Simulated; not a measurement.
# Pd2Sc2O6, r2SCAN: a self-consistent calculation at fixed positions

Program: an electronic-structure code (development build), plane waves with its own PAW datasets. The cell is a known structure type with other elements put in, at an estimated volume. It was generated, and needn't be a real material.

## Input

Lengths are in Å, energies in eV and positions fractional. Keys for the starting density, mixing and convergence are left out.

```yaml
crystal:
  lattice:
    - [-2.60280956, 3.67958282, 2.61037388]
    - [5.20561812, 0.0, 0.0]
    - [2.60280956, 3.67958282, -2.61037388]
  atoms:
    - { symbol: Pd, position: [0.2483, 0.9983, 0.2517] }
    - { symbol: Pd, position: [0.7517, 0.0017, 0.7483] }
    - { symbol: Sc, position: [0.5, 0.5, 0.5] }
    - { symbol: Sc, position: [0.0, 0.5, 0.0] }
    - { symbol: O, position: [0.716, 0.466, 0.784] }
    - { symbol: O, position: [0.284, 0.534, 0.216] }
    - { symbol: O, position: [0.23, 0.5, 0.73] }
    - { symbol: O, position: [0.77, 0.0, 0.27] }
    - { symbol: O, position: [0.77, 0.5, 0.27] }
    - { symbol: O, position: [0.23, 0.0, 0.73] }
kpoints:
  mp_grid: { grid: [4, 5, 4], shift: [0.5, 0.0, 0.5] }
magnetization:
  spin_polarized: false
scf:
  occupations: { method: fermi_dirac }
  lower_state_search: "off"
hamiltonian:
  pseudopotentials: { kind: paw }
  xc: r2scan
basis:
  ecutwfc: 500
```

## Result

- Free energy: -21656.0498 eV per cell, -2165.6050 eV per atom (its zero depends on the PAW datasets)
- Energy extrapolated to zero smearing: -21655.8019 eV per cell
- Valence electrons: 94
- k-points at the start of the run: 26
- Spin: not polarised

Electrons near each atom are the smooth valence density's integral over a sphere (radii in Å: Pd 1.40, Sc 1.40, O 0.95). The spheres may overlap, only waves up to 11 Å⁻¹ are summed, and the values aren't ionic charges.

| Atom | Electrons |
|---|---|
| Pd 1 | 16.75 |
| Pd 2 | 16.75 |
| Sc 3 | 12.35 |
| Sc 4 | 12.35 |
| O 5 | 5.75 |
| O 6 | 5.75 |
| O 7 | 5.75 |
| O 8 | 5.75 |
| O 9 | 5.75 |
| O 10 | 5.75 |

Long-wave Fourier components of the smooth valence density, as its integral over the cell times exp(-iG·r), in electrons:

| h k l | d, Å | Re | Im |
|---|---|---|---|
| 1 0 0 | 4.258 | 0.71 | 0.00 |
| 0 0 1 | 4.258 | -0.71 | 0.00 |
| 1 -1 -1 | 3.686 | 1.69 | 0.00 |
| 0 1 0 | 3.686 | 1.69 | 0.00 |
| 1 0 1 | 3.680 | -2.10 | 0.00 |
| 1 0 -1 | 2.610 | 23.1 | 0.00 |
| 0 1 2 | 2.604 | -23.9 | 0.00 |
| 1 1 1 | 2.604 | -23.9 | 0.00 |
| 2 -1 0 | 2.604 | -23.9 | 0.00 |
| 1 -1 1 | 2.604 | -23.9 | 0.00 |
| 1 -2 -1 | 2.603 | 23.7 | 0.00 |
| 0 1 -1 | 2.224 | -3.25 | 0.00 |
| 1 1 0 | 2.224 | 3.25 | 0.00 |
| 2 -1 -1 | 2.224 | 3.25 | 0.00 |

This state isn't known to be the ground state.
